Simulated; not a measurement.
# N2U2Br2, PBE +U: a self-consistent calculation at fixed positions

Program: an electronic-structure code (development build), plane waves with its own PAW datasets. The cell matches entry 1537497 of the Crystallography Open Database, at 1.041 times its volume per atom.

## Input

Lengths are in Å, energies in eV and positions fractional. Keys for the starting density, mixing and convergence are left out.

```yaml
crystal:
  lattice:
    - [3.997144, 0.0, 0.0]
    - [0.0, 3.997144, 0.0]
    - [0.0, 0.0, 8.057123]
  atoms:
    - { symbol: "N", position: [0.0, 0.0, 0.0] }
    - { symbol: "N", position: [0.5, 0.5, 0.0] }
    - { symbol: U, position: [0.0, 0.5, 0.144] }
    - { symbol: U, position: [0.5, 0.0, 0.856] }
    - { symbol: Br, position: [0.0, 0.5, 0.65] }
    - { symbol: Br, position: [0.5, 0.0, 0.35] }
kpoints:
  mp_grid: { grid: [5, 5, 3], shift: [0.5, 0.5, 0.0] }
magnetization:
  spin_polarized: true
scf:
  occupations: { method: fermi_dirac }
hamiltonian:
  pseudopotentials: { kind: paw }
  xc: pbe
  hubbard:
    projectors: all-electron-ortho-atomic
    sites:
      - { species: U, l: f, u_eff: 3.02 }
      - { species: "N", l: p, u_eff: 0.0 }
    v: [{ species: [U, "N"], l: [f, p], v: 1.44, r_cut: 2.773 }]
basis:
  ecutwfc: 420
```

## Result

- Free energy: -34522.2965 eV per cell, -5753.7161 eV per atom (its zero depends on the PAW datasets)
- Energy extrapolated to zero smearing: -34522.2960 eV per cell
- Valence electrons: 52
- k-points at the start of the run: 38 (the crystal's symmetry wasn't imposed)
- Spin: collinear
- Total spin moment of the cell: about 4.0 μB

Electrons near each atom are the smooth valence density's integral over a sphere (radii in Å: N 1.02, U 1.40, Br 1.40). The spheres may overlap, only waves up to 11 Å⁻¹ are summed, and the values aren't ionic charges. The spin moments are the program's own, from other spheres that don't overlap.

| Atom | Electrons | Spin moment, μB |
|---|---|---|
| N 1 | 5.00 | -0.08 |
| N 2 | 5.00 | -0.08 |
| U 3 | 10.97 | 1.71 |
| U 4 | 10.97 | 1.71 |
| Br 5 | 6.09 | -0.02 |
| Br 6 | 6.09 | -0.02 |

Long-wave Fourier components of the smooth valence density, as the integral over the cell of the density times exp(-iG·r), in electrons:

| h k l | d, Å | Re | Im |
|---|---|---|---|
| 0 0 1 | 8.057 | 17.2 | 0.00 |
| 0 0 2 | 4.029 | 2.12 | 0.00 |
| 0 1 1 | 3.581 | 0.00 | 4.86 |
| 0 1 -1 | 3.581 | 0.00 | -4.86 |
| 1 0 1 | 3.581 | 0.00 | -4.86 |
| 1 0 -1 | 3.581 | 0.00 | 4.86 |
| 0 1 2 | 2.837 | 0.00 | 14.7 |
| 0 1 -2 | 2.837 | 0.00 | -14.7 |
| 1 0 2 | 2.837 | 0.00 | -14.7 |
| 1 0 -2 | 2.837 | 0.00 | 14.7 |
| 1 1 0 | 2.826 | -8.36 | 0.00 |
| 1 -1 0 | 2.826 | -8.36 | 0.00 |
| 0 0 3 | 2.686 | 2.35 | 0.00 |
| 1 1 1 | 2.667 | 3.38 | 0.00 |

This state isn't known to be the ground state. An open f shell has many self-consistent states, and a run often ends in a higher one.
